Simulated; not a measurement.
# TaF3, r2SCAN: a self-consistent calculation at fixed positions

Program: an electronic-structure code (development build), plane waves with its own PAW datasets. The cell matches entry 2311073 of the Crystallography Open Database, at 0.994 times its volume per atom.

## Input

Lengths are in Å, energies in eV and positions fractional. Keys for the starting density, mixing and convergence are left out.

```yaml
crystal:
  lattice:
    - [3.893033, 0.0, 0.0]
    - [0.0, 3.893033, 0.0]
    - [0.0, 0.0, 3.893033]
  atoms:
    - { symbol: Ta, position: [0.0, 0.0, 0.0] }
    - { symbol: F, position: [0.5, 0.0, 0.0] }
    - { symbol: F, position: [0.0, 0.5, 0.0] }
    - { symbol: F, position: [0.0, 0.0, 0.5] }
kpoints:
  mp_grid: { grid: [5, 5, 5], shift: [0.0, 0.0, 0.0] }
magnetization:
  spin_polarized: false
scf:
  occupations: { method: tetrahedron }
  lower_state_search: "off"
hamiltonian:
  pseudopotentials: { kind: paw }
  xc: r2scan
basis:
  ecutwfc: 500
```

## Result

- Free energy: -12374.6030 eV per cell, -3093.6507 eV per atom (its zero depends on the PAW datasets)
- Valence electrons: 34
- k-points at the start of the run: 10
- Spin: not polarised

Electrons near each atom are the smooth valence density's integral over a sphere (radii in Å: Ta 1.40, F 0.96). The spheres may overlap, only waves up to 11 Å⁻¹ are summed, and the values aren't ionic charges.

| Atom | Electrons |
|---|---|
| Ta 1 | 12.25 |
| F 2 | 6.87 |
| F 3 | 6.87 |
| F 4 | 6.87 |

Long-wave Fourier components of the smooth valence density, as its integral over the cell times exp(-iG·r), in electrons:

| h k l | d, Å | Re | Im |
|---|---|---|---|
| 0 0 1 | 3.893 | 14.4 | 0.00 |
| 0 1 0 | 3.893 | 14.4 | 0.00 |
| 1 0 0 | 3.893 | 14.4 | 0.00 |
| 0 1 1 | 2.753 | 0.77 | 0.00 |
| 0 1 -1 | 2.753 | 0.77 | 0.00 |
| 1 0 1 | 2.753 | 0.77 | 0.00 |
| 1 0 -1 | 2.753 | 0.77 | 0.00 |
| 1 1 0 | 2.753 | 0.77 | 0.00 |
| 1 -1 0 | 2.753 | 0.77 | 0.00 |
| 1 1 1 | 2.248 | -8.98 | 0.00 |
| 1 1 -1 | 2.248 | -8.98 | 0.00 |
| 1 -1 1 | 2.248 | -8.98 | 0.00 |
| 1 -1 -1 | 2.248 | -8.98 | 0.00 |
| 0 0 2 | 1.946 | 15.0 | 0.00 |

This state isn't known to be the ground state.
